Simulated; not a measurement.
# Co4Sn4Dy4, a composed functional: a self-consistent calculation at fixed positions

Program: an electronic-structure code (development build), plane waves with its own PAW datasets. The cell is strained, with displaced atoms. It was generated, and needn't be a real material.

## Input

Lengths are in Å, energies in eV and positions fractional. Keys for the starting density, mixing and convergence are left out.

```yaml
crystal:
  lattice:
    - [7.517555, -0.048319, 0.238095]
    - [-0.030695, 4.579313, 0.025377]
    - [0.248675, 0.041722, 7.822196]
  atoms:
    - { symbol: Co, position: [0.138787, 0.268929, 0.557307] }
    - { symbol: Co, position: [0.341548, 0.706984, 0.062155] }
    - { symbol: Co, position: [0.681012, 0.199026, 0.938992] }
    - { symbol: Co, position: [0.826118, 0.748279, 0.436567] }
    - { symbol: Sn, position: [0.839548, 0.272574, 0.564616] }
    - { symbol: Sn, position: [0.678291, 0.776009, 0.056883] }
    - { symbol: Sn, position: [0.333625, 0.235035, 0.903636] }
    - { symbol: Sn, position: [0.15529, 0.759113, 0.424404] }
    - { symbol: Dy, position: [0.024398, 0.270565, 0.216844] }
    - { symbol: Dy, position: [0.471189, 0.765564, 0.677112] }
    - { symbol: Dy, position: [0.497726, 0.267834, 0.308339] }
    - { symbol: Dy, position: [0.946969, 0.749845, 0.79123] }
kpoints:
  mp_grid: { grid: [3, 4, 3], shift: [0.0, 0.5, 0.5] }
magnetization:
  spin_polarized: false
scf:
  occupations: { method: fermi_dirac }
  lower_state_search: "off"
hamiltonian:
  pseudopotentials: { kind: paw }
  xc: { exchange: { b88: 0.4, slater: 0.6 }, correlation: pbe }
basis:
  ecutwfc: 420
```

## Result

- Free energy: -85700.2095 eV per cell, -7141.6841 eV per atom (its zero depends on the PAW datasets)
- Energy extrapolated to zero smearing: -85698.5369 eV per cell
- Valence electrons: 204
- k-points at the start of the run: 18
- Spin: not polarised

Electrons near each atom are the smooth valence density's integral over a sphere (radii in Å: Co 1.39, Sn 1.40, Dy 1.40). The spheres may overlap, only waves up to 11 Å⁻¹ are summed, and the values aren't ionic charges.

| Atom | Electrons |
|---|---|
| Co 1 | 16.85 |
| Co 2 | 16.49 |
| Co 3 | 16.77 |
| Co 4 | 16.67 |
| Sn 5 | 12.66 |
| Sn 6 | 12.67 |
| Sn 7 | 12.40 |
| Sn 8 | 12.54 |
| Dy 9 | 17.91 |
| Dy 10 | 17.86 |
| Dy 11 | 17.80 |
| Dy 12 | 17.93 |

Long-wave Fourier components of the smooth valence density, as its integral over the cell times exp(-iG·r), in electrons:

| h k l | d, Å | Re | Im |
|---|---|---|---|
| 0 0 1 | 7.810 | -6.91 | 0.43 |
| 1 0 0 | 7.506 | 3.35 | 3.39 |
| 1 0 1 | 5.592 | -34.9 | 2.24 |
| 1 0 -1 | 5.248 | -24.5 | 3.40 |
| 0 1 0 | 4.579 | -1.64 | 0.47 |
| 0 1 1 | 3.970 | -12.7 | 7.58 |
| 1 -1 0 | 3.933 | 0.96 | 11.1 |
| 0 1 -1 | 3.930 | 22.7 | -5.46 |
| 0 0 2 | 3.905 | 17.8 | 3.84 |
| 1 1 0 | 3.885 | -9.43 | 3.81 |
| 2 0 0 | 3.753 | 9.49 | 10.5 |
| 1 0 2 | 3.558 | -14.2 | 6.96 |
| 1 -1 1 | 3.546 | -9.94 | 2.91 |
| 1 1 1 | 3.539 | 12.2 | 6.14 |

This state isn't known to be the ground state.
